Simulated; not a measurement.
# FeKCl3, LDA with spin-orbit coupling: a self-consistent calculation at fixed positions

Program: an electronic-structure code (development build), plane waves with its own PAW datasets. The cell is a known structure type with other elements put in, then strained and with its atoms displaced. It was generated, and needn't be a real material.

## Input

Lengths are in Å, energies in eV and positions fractional. Keys for the starting density, mixing and convergence are left out.

```yaml
crystal:
  lattice:
    - [4.936814, -0.005795, -0.059844]
    - [-0.005795, 4.727312, 0.027199]
    - [-0.059844, 0.027199, 4.845749]
  atoms:
    - { symbol: Fe, position: [0.01108, 0.011411, 0.00094], spin: 4, spin_axis: [0.99993, -0.00117, -0.01212] }
    - { symbol: K, position: [0.515926, 0.492119, 0.504958] }
    - { symbol: Cl, position: [0.495612, 0.00537, 0.002626] }
    - { symbol: Cl, position: [0.001652, 0.493684, 0.010201] }
    - { symbol: Cl, position: [0.003409, 0.995227, 0.49835] }
kpoints:
  mp_grid: { grid: [4, 4, 4], shift: [0.0, 0.0, 0.0] }
magnetization:
  noncollinear: true
  spin_orbit: true
scf:
  occupations: { method: gaussian, width: 0.0297 }
hamiltonian:
  pseudopotentials: { kind: paw_fr }
  xc: lda
basis:
  ecutwfc: 420
```

## Result

- Free energy: -9054.2271 eV per cell, -1810.8454 eV per atom (its zero depends on the PAW datasets)
- Energy extrapolated to zero smearing: -9054.2263 eV per cell
- Valence electrons: 46
- k-points at the start of the run: 64
- Spin: spinor wavefunctions
- Total spin moment of the cell: about (0.5, -3.8, -0.3) μB

Electrons near each atom are the smooth valence density's integral over a sphere (radii in Å: Fe 1.40, K 1.40, Cl 1.28). The spheres may overlap, only waves up to 11 Å⁻¹ are summed, and the values aren't ionic charges. The spin moments are the program's own, under a smooth weight round each atom that overlaps its neighbours', so an atom can show some of a neighbour's spin and they needn't add up to the total.

| Atom | Electrons | Spin moment (x, y, z), μB |
|---|---|---|
| Fe 1 | 15.35 | 0.45, -3.17, -0.28 |
| K 2 | 7.79 | 0.00, 0.00, 0.00 |
| Cl 3 | 6.23 | 0.02, -0.13, -0.01 |
| Cl 4 | 6.26 | 0.02, -0.15, -0.01 |
| Cl 5 | 6.24 | 0.02, -0.13, -0.01 |

Long-wave Fourier components of the smooth valence density, as its integral over the cell times exp(-iG·r), in electrons:

| h k l | d, Å | Re | Im |
|---|---|---|---|
| 1 0 0 | 4.936 | 12.3 | -0.59 |
| 0 0 1 | 4.844 | 12.2 | -0.36 |
| 0 1 0 | 4.727 | 12.1 | -1.55 |
| 1 0 -1 | 3.500 | 13.6 | -1.01 |
| 1 -1 0 | 3.418 | 13.4 | -1.07 |
| 1 0 1 | 3.416 | 13.4 | -1.96 |
| 1 1 0 | 3.410 | 13.3 | -2.07 |
| 0 1 1 | 3.403 | 13.4 | -1.12 |
| 0 1 -1 | 3.364 | 13.4 | -0.93 |
| 1 -1 -1 | 2.826 | -3.37 | 0.56 |
| 1 1 -1 | 2.800 | -3.37 | -1.73 |
| 1 1 1 | 2.777 | -3.26 | -1.12 |
| 1 -1 1 | 2.760 | -2.97 | 1.13 |
| 2 0 0 | 2.468 | 21.3 | -2.22 |

This state isn't known to be the ground state.
